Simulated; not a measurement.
# CuCH3F3, r2SCAN: a self-consistent calculation at fixed positions

Program: an electronic-structure code (development build), plane waves with its own PAW datasets. The system is an isolated atom, molecule or cluster in a periodic box.

## Input

Lengths are in Å, energies in eV and positions fractional. Keys for the starting density, mixing and convergence are left out.

```yaml
crystal:
  lattice:
    - [14.775066, 0.0, 0.0]
    - [0.0, 14.775066, 0.0]
    - [0.0, 0.0, 14.775066]
  atoms:
    - { symbol: Cu, position: [0.5, 0.5, 0.5], spin: 1 }
    - { symbol: C, position: [0.640606437, 0.5, 0.5] }
    - { symbol: H, position: [0.664951505, 0.5, 0.569640243] }
    - { symbol: H, position: [0.664951505, 0.43968978, 0.465179878] }
    - { symbol: H, position: [0.664951505, 0.56031022, 0.465179878] }
    - { symbol: F, position: [0.5, 0.625918535, 0.5] }
    - { symbol: F, position: [0.374081465, 0.5, 0.5] }
    - { symbol: F, position: [0.5, 0.374081465, 0.5] }
kpoints:
  mp_grid: { grid: [1, 1, 1], shift: [0.0, 0.0, 0.0] }
magnetization:
  spin_polarized: true
scf:
  occupations: { method: gaussian, width: 0.164 }
hamiltonian:
  pseudopotentials: { kind: paw }
  xc: r2scan
basis:
  ecutwfc: 500
```

## Result

- Free energy: -9354.5572 eV per cell, -1169.3196 eV per atom (its zero depends on the PAW datasets)
- Energy extrapolated to zero smearing: -9354.5419 eV per cell
- Valence electrons: 47
- k-points at the start of the run: 1
- Spin: collinear
- Total spin moment of the cell: about 1.0 μB

Electrons near each atom are the smooth valence density's integral over a sphere (radii in Å: Cu 1.40, C 1.06, H 0.66, F 0.96). The spheres may overlap, only waves up to 11 Å⁻¹ are summed, and the values aren't ionic charges. The spin moments are the program's own, from other spheres that don't overlap.

| Atom | Electrons | Spin moment, μB |
|---|---|---|
| Cu 1 | 19.00 | -0.03 |
| C 2 | 4.24 | 0.07 |
| H 3 | 0.86 | 0.00 |
| H 4 | 0.86 | 0.00 |
| H 5 | 0.86 | 0.00 |
| F 6 | 6.59 | 0.12 |
| F 7 | 6.56 | 0.31 |
| F 8 | 6.59 | 0.12 |

Long-wave Fourier components of the smooth valence density, as its integral over the cell times exp(-iG·r), in electrons:

| h k l | d, Å | Re | Im |
|---|---|---|---|
| 0 0 1 | 14.775 | -46.2 | -0.01 |
| 0 1 0 | 14.775 | -42.0 | 0.00 |
| 1 0 0 | 14.775 | -41.5 | 0.26 |
| 0 1 1 | 10.447 | 41.3 | -0.01 |
| 0 1 -1 | 10.447 | 41.3 | 0.01 |
| 1 0 1 | 10.447 | 40.9 | -0.12 |
| 1 0 -1 | 10.447 | 40.9 | -0.13 |
| 1 1 0 | 10.447 | 36.7 | -0.12 |
| 1 -1 0 | 10.447 | 36.7 | -0.12 |
| 1 1 1 | 8.530 | -36.1 | -0.01 |
| 1 1 -1 | 8.530 | -36.1 | -0.02 |
| 1 -1 1 | 8.530 | -36.1 | -0.01 |
| 1 -1 -1 | 8.530 | -36.1 | -0.02 |
| 0 0 2 | 7.388 | 44.1 | 0.07 |

This state isn't known to be the ground state.
